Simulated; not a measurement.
# F6CdPd, r2SCAN with spin-orbit coupling: a self-consistent calculation at fixed positions

Program: an electronic-structure code (development build), plane waves with its own PAW datasets. The cell matches entry 1537401 of the Crystallography Open Database, at 1.009 times its volume per atom.

## Input

Lengths are in Å, energies in eV and positions fractional. Keys for the starting density, mixing and convergence are left out.

```yaml
crystal:
  lattice:
    - [5.095892, 0.0, 0.0]
    - [-2.547946, 4.413173, 0.0]
    - [-2.547946, 1.471058, 4.811676]
  atoms:
    - { symbol: F, position: [0.25, 0.083, 0.751] }
    - { symbol: F, position: [0.917, 0.416, 0.751] }
    - { symbol: F, position: [0.584, 0.75, 0.751] }
    - { symbol: F, position: [0.75, 0.917, 0.249] }
    - { symbol: F, position: [0.083, 0.584, 0.249] }
    - { symbol: F, position: [0.416, 0.25, 0.249] }
    - { symbol: Cd, position: [0.5, 0.5, 0.5] }
    - { symbol: Pd, position: [0.0, 0.0, 0.0] }
kpoints:
  mp_grid: { grid: [4, 4, 4], shift: [0.0, 0.0, 0.0] }
magnetization:
  noncollinear: true
  spin_orbit: true
scf:
  occupations: { method: fermi_dirac, width: 0.0354 }
hamiltonian:
  pseudopotentials: { kind: paw_fr }
  xc: r2scan
basis:
  ecutwfc: 500
```

## Result

- Free energy: -20092.8541 eV per cell, -2511.6068 eV per atom (its zero depends on the PAW datasets)
- Energy extrapolated to zero smearing: -20092.8541 eV per cell
- Valence electrons: 80
- k-points at the start of the run: 64 (the crystal's symmetry wasn't imposed)
- Spin: spinor wavefunctions, with every site's spin moment under 0.01 μB

Electrons near each atom are the smooth valence density's integral over a sphere (radii in Å: F 0.96, Cd 1.40, Pd 1.40). The spheres may overlap, only waves up to 11 Å⁻¹ are summed, and the values aren't ionic charges.

| Atom | Electrons |
|---|---|
| F 1 | 6.66 |
| F 2 | 6.66 |
| F 3 | 6.66 |
| F 4 | 6.66 |
| F 5 | 6.66 |
| F 6 | 6.66 |
| Cd 7 | 18.99 |
| Pd 8 | 16.99 |

Long-wave Fourier components of the smooth valence density, as its integral over the cell times exp(-iG·r), in electrons:

| h k l | d, Å | Re | Im |
|---|---|---|---|
| 0 0 1 | 4.812 | -1.80 | 0.00 |
| 0 1 0 | 4.220 | -2.06 | 0.00 |
| 1 0 0 | 4.220 | -2.06 | 0.00 |
| 1 -1 -1 | 4.220 | -2.06 | 0.00 |
| 0 1 1 | 3.765 | 28.1 | 0.00 |
| 1 0 -1 | 3.765 | 28.1 | 0.00 |
| 1 -1 0 | 3.765 | 28.1 | 0.00 |
| 0 1 -1 | 2.794 | 23.4 | 0.00 |
| 1 0 1 | 2.794 | 23.4 | 0.00 |
| 1 -1 -2 | 2.794 | 23.4 | 0.00 |
| 1 1 0 | 2.548 | 7.08 | 0.00 |
| 1 -2 -1 | 2.548 | 7.08 | 0.00 |
| 2 -1 -1 | 2.548 | 7.08 | 0.00 |
| 0 1 2 | 2.416 | -2.14 | 0.00 |

This state isn't known to be the ground state.
